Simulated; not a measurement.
# FeSe3, PBE: a self-consistent calculation at fixed positions

Program: an electronic-structure code (development build), plane waves with its own PAW datasets. The system is an isolated atom, molecule or cluster in a periodic box.

## Input

Lengths are in Å, energies in eV and positions fractional. Keys for the starting density, mixing and convergence are left out.

```yaml
crystal:
  lattice:
    - [14.384684, 0.0, 0.0]
    - [0.0, 14.384684, 0.0]
    - [0.0, 0.0, 14.384684]
  atoms:
    - { symbol: Fe, position: [0.5, 0.5, 0.5], spin: 4 }
    - { symbol: Se, position: [0.367768278, 0.436622666, 0.563377334] }
    - { symbol: Se, position: [0.436622666, 0.632231722, 0.563377334] }
    - { symbol: Se, position: [0.563377334, 0.436622666, 0.632231722] }
kpoints:
  mp_grid: { grid: [1, 1, 1], shift: [0.0, 0.0, 0.0] }
magnetization:
  spin_polarized: true
scf:
  occupations: { method: gaussian, width: 0.0561 }
hamiltonian:
  pseudopotentials: { kind: paw }
  xc: pbe
basis:
  ecutwfc: 420
```

## Result

- Free energy: -20884.2945 eV per cell, -5221.0736 eV per atom (its zero depends on the PAW datasets)
- Energy extrapolated to zero smearing: -20884.2945 eV per cell
- Valence electrons: 64
- k-points at the start of the run: 1
- Spin: collinear
- Total spin moment of the cell: about 4.0 μB

Electrons near each atom are the smooth valence density's integral over a sphere (radii in Å: Fe 1.40, Se 1.40). The spheres may overlap, only waves up to 11 Å⁻¹ are summed, and the values aren't ionic charges. The spin moments are the program's own, from other spheres that don't overlap.

| Atom | Electrons | Spin moment, μB |
|---|---|---|
| Fe 1 | 15.45 | 2.75 |
| Se 2 | 14.75 | 0.14 |
| Se 3 | 14.77 | 0.15 |
| Se 4 | 14.77 | 0.15 |

Long-wave Fourier components of the smooth valence density, as its integral over the cell times exp(-iG·r), in electrons:

| h k l | d, Å | Re | Im |
|---|---|---|---|
| 0 0 1 | 14.385 | -55.1 | 23.9 |
| 0 1 0 | 14.385 | -55.1 | -0.53 |
| 1 0 0 | 14.385 | -55.2 | -11.6 |
| 0 1 1 | 10.171 | 49.8 | -21.1 |
| 0 1 -1 | 10.171 | 45.2 | 19.1 |
| 1 0 1 | 10.171 | 49.8 | -8.17 |
| 1 0 -1 | 10.171 | 45.3 | 32.0 |
| 1 1 0 | 10.171 | 49.9 | 8.06 |
| 1 -1 0 | 10.171 | 45.2 | 9.99 |
| 1 1 1 | 8.305 | -45.6 | 11.3 |
| 1 1 -1 | 8.305 | -39.5 | -25.8 |
| 1 -1 1 | 8.305 | -39.4 | 3.51 |
| 1 -1 -1 | 8.305 | -39.4 | -26.8 |
| 0 0 2 | 7.192 | 34.2 | -36.0 |

This state isn't known to be the ground state.
